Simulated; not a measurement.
# TmCl6LiK2, PBE: a self-consistent calculation at fixed positions

Program: an electronic-structure code (development build), plane waves with its own PAW datasets. The cell is a known structure type with other elements put in, at an estimated volume. It was generated, and needn't be a real material.

## Input

Lengths are in Å, energies in eV and positions fractional. Keys for the starting density, mixing and convergence are left out.

```yaml
crystal:
  lattice:
    - [0.0, 5.08986376, 5.08986376]
    - [5.08986376, 0.0, 5.08986376]
    - [5.08986376, 5.08986376, 0.0]
  atoms:
    - { symbol: Tm, position: [0.0, 0.0, 0.0] }
    - { symbol: Cl, position: [0.74954, 0.25046, 0.25046] }
    - { symbol: Cl, position: [0.25046, 0.74954, 0.25046] }
    - { symbol: Cl, position: [0.25046, 0.74954, 0.74954] }
    - { symbol: Cl, position: [0.74954, 0.25046, 0.74954] }
    - { symbol: Cl, position: [0.25046, 0.25046, 0.74954] }
    - { symbol: Cl, position: [0.74954, 0.74954, 0.25046] }
    - { symbol: Li, position: [0.5, 0.5, 0.5] }
    - { symbol: K, position: [0.25, 0.25, 0.25] }
    - { symbol: K, position: [0.75, 0.75, 0.75] }
kpoints:
  mp_grid: { grid: [3, 3, 3], shift: [0.0, 0.0, 0.0] }
magnetization:
  spin_polarized: true
scf:
  occupations: { method: cold, width: 0.1312 }
hamiltonian:
  pseudopotentials: { kind: paw }
  xc: pbe
basis:
  ecutwfc: 420
```

## Result

- Free energy: -22688.5775 eV per cell, -2268.8578 eV per atom (its zero depends on the PAW datasets)
- Energy extrapolated to zero smearing: -22688.5775 eV per cell
- Valence electrons: 86
- k-points at the start of the run: 14 (the crystal's symmetry wasn't imposed)
- Spin: collinear
- Total spin moment of the cell: about 2.0 μB

Electrons near each atom are the smooth valence density's integral over a sphere (radii in Å: Tm 1.40, Cl 1.28, Li 1.40, K 1.40). The spheres may overlap, only waves up to 11 Å⁻¹ are summed, and the values aren't ionic charges. The spin moments are the program's own, from other spheres that don't overlap.

| Atom | Electrons | Spin moment, μB |
|---|---|---|
| Tm 1 | 20.89 | 1.80 |
| Cl 2 | 6.27 | 0.02 |
| Cl 3 | 6.26 | 0.03 |
| Cl 4 | 6.27 | 0.02 |
| Cl 5 | 6.26 | 0.03 |
| Cl 6 | 6.26 | 0.03 |
| Cl 7 | 6.26 | 0.03 |
| Li 8 | 2.64 | 0.00 |
| K 9 | 7.78 | 0.00 |
| K 10 | 7.78 | 0.00 |

Long-wave Fourier components of the smooth valence density, as its integral over the cell times exp(-iG·r), in electrons:

| h k l | d, Å | Re | Im |
|---|---|---|---|
| 0 0 1 | 5.877 | 17.6 | 0.00 |
| 0 1 0 | 5.877 | 17.6 | 0.00 |
| 1 0 0 | 5.877 | 17.6 | 0.00 |
| 1 1 1 | 5.877 | 17.6 | 0.00 |
| 0 1 1 | 5.090 | 19.0 | 0.00 |
| 1 0 1 | 5.090 | 19.0 | 0.00 |
| 1 1 0 | 5.090 | 19.0 | 0.00 |
| 0 1 -1 | 3.599 | 21.8 | 0.00 |
| 1 0 -1 | 3.599 | 21.8 | 0.00 |
| 1 1 2 | 3.599 | 21.8 | 0.00 |
| 1 2 1 | 3.599 | 21.8 | 0.00 |
| 1 -1 0 | 3.599 | 21.8 | 0.00 |
| 2 1 1 | 3.599 | 21.8 | 0.00 |
| 0 1 2 | 3.069 | 14.0 | 0.00 |

This state isn't known to be the ground state. An open f shell has many self-consistent states, and a run often ends in a higher one.
